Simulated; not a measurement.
# B2La2N2Ni2, LDA: a self-consistent calculation at fixed positions

Program: an electronic-structure code (development build), plane waves with its own PAW datasets. The cell is strained, with displaced atoms. It was generated, and needn't be a real material.

## Input

Lengths are in Å, energies in eV and positions fractional. Keys for the starting density, mixing and convergence are left out.

```yaml
crystal:
  lattice:
    - [3.619983, -0.013862, 0.00859]
    - [-0.013862, 3.748332, 0.003312]
    - [0.017595, 0.006783, 7.420072]
  atoms:
    - { symbol: B, position: [0.768533, 0.750237, 0.439436], spin: 0.0 }
    - { symbol: B, position: [0.251913, 0.242908, 0.561793], spin: 0.0 }
    - { symbol: La, position: [0.255001, 0.248277, 0.171551], spin: 0.0 }
    - { symbol: La, position: [0.751482, 0.752836, 0.829126], spin: 0.0 }
    - { symbol: "N", position: [0.751372, 0.752484, 0.181152], spin: 0.0 }
    - { symbol: "N", position: [0.257476, 0.259135, 0.820895], spin: 0.0 }
    - { symbol: Ni, position: [0.758629, 0.253092, 0.503821], spin: 2.0 }
    - { symbol: Ni, position: [0.262174, 0.759119, 0.497343], spin: 2.0 }
kpoints:
  mp_grid: { grid: [5, 5, 3], shift: [0.0, 0.0, 0.5] }
magnetization:
  spin_polarized: true
scf:
  occupations: { method: fermi_dirac }
hamiltonian:
  pseudopotentials: { kind: paw }
  xc: lda
basis:
  ecutwfc: 420
```

## Result

- Free energy: -24751.2648 eV per cell, -3093.9081 eV per atom (its zero depends on the PAW datasets)
- Energy extrapolated to zero smearing: -24751.2338 eV per cell
- Valence electrons: 74
- k-points at the start of the run: 38
- Spin: collinear, with every site's spin moment under 0.01 μB

Electrons near each atom are the smooth valence density's integral over a sphere (radii in Å: B 1.15, La 1.40, N 1.02, Ni 1.38). The spheres may overlap, only waves up to 11 Å⁻¹ are summed, and the values aren't ionic charges.

| Atom | Electrons |
|---|---|
| B 1 | 3.40 |
| B 2 | 3.40 |
| La 3 | 8.38 |
| La 4 | 8.38 |
| N 5 | 4.72 |
| N 6 | 4.72 |
| Ni 7 | 18.83 |
| Ni 8 | 18.83 |

Long-wave Fourier components of the smooth valence density, as its integral over the cell times exp(-iG·r), in electrons:

| h k l | d, Å | Re | Im |
|---|---|---|---|
| 0 0 1 | 7.420 | -26.4 | 0.10 |
| 0 1 0 | 3.748 | 0.65 | -0.02 |
| 0 0 2 | 3.710 | 21.2 | -0.15 |
| 1 0 0 | 3.620 | -0.41 | 0.02 |
| 0 1 1 | 3.348 | -0.59 | -0.23 |
| 0 1 -1 | 3.343 | -0.66 | 0.20 |
| 1 0 1 | 3.260 | -0.93 | -0.09 |
| 1 0 -1 | 3.247 | 1.01 | 0.02 |
| 0 1 2 | 2.639 | -2.43 | -0.20 |
| 0 1 -2 | 2.634 | 3.52 | 0.11 |
| 1 -1 0 | 2.614 | -11.0 | 0.43 |
| 1 0 2 | 2.597 | -0.87 | -0.03 |
| 1 1 0 | 2.594 | 10.9 | -2.01 |
| 1 0 -2 | 2.585 | 0.67 | -0.02 |

This state isn't known to be the ground state.
